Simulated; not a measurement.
# CoAl8N9, PBE +U: a self-consistent calculation at fixed positions

Program: an electronic-structure code (development build), plane waves with its own PAW datasets. The cell is a slab in vacuum. It was generated, and needn't be a real material.

## Input

Lengths are in Å, energies in eV and positions fractional. Keys for the starting density, mixing and convergence are left out.

```yaml
crystal:
  lattice:
    - [9.48488251, 0.0, 0.0]
    - [-4.74244125, 8.21414921, 0.0]
    - [0.0, 0.0, 12.0]
  atoms:
    - { symbol: Co, position: [0.0, 0.0, 0.5], spin: 5.0 }
    - { symbol: Al, position: [0.0, 0.333333333, 0.5] }
    - { symbol: Al, position: [0.0, 0.666666667, 0.5] }
    - { symbol: Al, position: [0.333333333, 0.0, 0.5] }
    - { symbol: Al, position: [0.333333333, 0.333333333, 0.5] }
    - { symbol: Al, position: [0.333333333, 0.666666667, 0.5] }
    - { symbol: Al, position: [0.666666667, 0.0, 0.5] }
    - { symbol: Al, position: [0.666666667, 0.333333333, 0.5] }
    - { symbol: Al, position: [0.666666667, 0.666666667, 0.5] }
    - { symbol: "N", position: [0.111111111, 0.222222222, 0.5] }
    - { symbol: "N", position: [0.111111111, 0.555555556, 0.5] }
    - { symbol: "N", position: [0.111111111, 0.888888889, 0.5] }
    - { symbol: "N", position: [0.444444444, 0.222222222, 0.5] }
    - { symbol: "N", position: [0.444444444, 0.555555556, 0.5] }
    - { symbol: "N", position: [0.444444444, 0.888888889, 0.5] }
    - { symbol: "N", position: [0.777777778, 0.222222222, 0.5] }
    - { symbol: "N", position: [0.777777778, 0.555555556, 0.5] }
    - { symbol: "N", position: [0.777777778, 0.888888889, 0.5] }
kpoints:
  mp_grid: { grid: [3, 3, 1], shift: [0.0, 0.0, 0.0] }
magnetization:
  spin_polarized: true
scf:
  occupations: { method: fermi_dirac }
hamiltonian:
  pseudopotentials: { kind: paw }
  xc: pbe
  hubbard:
    projectors: all-electron-ortho-atomic
    sites: [{ species: Co, l: d, u_eff: 5.34 }]
basis:
  ecutwfc: 420
total_charge: 1
```

## Result

- Free energy: -12887.8029 eV per cell, -715.9891 eV per atom (its zero depends on the PAW datasets)
- Energy extrapolated to zero smearing: -12887.6850 eV per cell
- Valence electrons: 85
- k-points at the start of the run: 3
- Spin: collinear
- Total spin moment of the cell: about 3.2 μB

Electrons near each atom are the smooth valence density's integral over a sphere (radii in Å: Co 1.39, Al 1.40, N 1.02). The spheres may overlap, only waves up to 11 Å⁻¹ are summed, and the values aren't ionic charges. The spin moments are the program's own, from other spheres that don't overlap.

| Atom | Electrons | Spin moment, μB |
|---|---|---|
| Co 1 | 17.15 | 2.63 |
| Al 2 | 3.20 | 0.01 |
| Al 3 | 3.20 | 0.01 |
| Al 4 | 3.20 | 0.01 |
| Al 5 | 3.20 | 0.01 |
| Al 6 | 3.21 | 0.00 |
| Al 7 | 3.20 | 0.01 |
| Al 8 | 3.21 | 0.00 |
| Al 9 | 3.20 | 0.01 |
| N 10 | 5.04 | 0.09 |
| N 11 | 5.05 | -0.03 |
| N 12 | 5.04 | 0.09 |
| N 13 | 5.06 | -0.04 |
| N 14 | 5.05 | -0.03 |
| N 15 | 5.05 | -0.03 |
| N 16 | 5.06 | -0.04 |
| N 17 | 5.06 | -0.04 |
| N 18 | 5.04 | 0.09 |

Eigenvalues of the Hubbard occupation matrices (spin up; spin down):

- Co 1 3d: 0.98 0.98 0.98 0.99 0.99; 0.19 0.19 0.37 0.37 0.97

Long-wave Fourier components of the smooth valence density, as its integral over the cell times exp(-iG·r), in electrons:

| h k l | d, Å | Re | Im |
|---|---|---|---|
| 0 0 1 | 12.000 | -81.6 | 0.00 |
| 0 1 0 | 8.214 | 13.7 | -0.02 |
| 1 -1 0 | 8.214 | 13.7 | -0.02 |
| 1 0 0 | 8.214 | 13.7 | 0.02 |
| 0 1 1 | 6.778 | -13.6 | 0.02 |
| 0 1 -1 | 6.778 | -13.6 | 0.02 |
| 1 -1 1 | 6.778 | -13.6 | 0.02 |
| 1 -1 -1 | 6.778 | -13.6 | 0.02 |
| 1 0 1 | 6.778 | -13.6 | -0.02 |
| 1 0 -1 | 6.778 | -13.6 | -0.02 |
| 0 0 2 | 6.000 | 72.7 | 0.00 |
| 0 1 2 | 4.845 | 13.1 | -0.01 |
| 0 1 -2 | 4.845 | 13.1 | -0.01 |
| 1 0 2 | 4.845 | 13.1 | 0.01 |

This state isn't known to be the ground state.
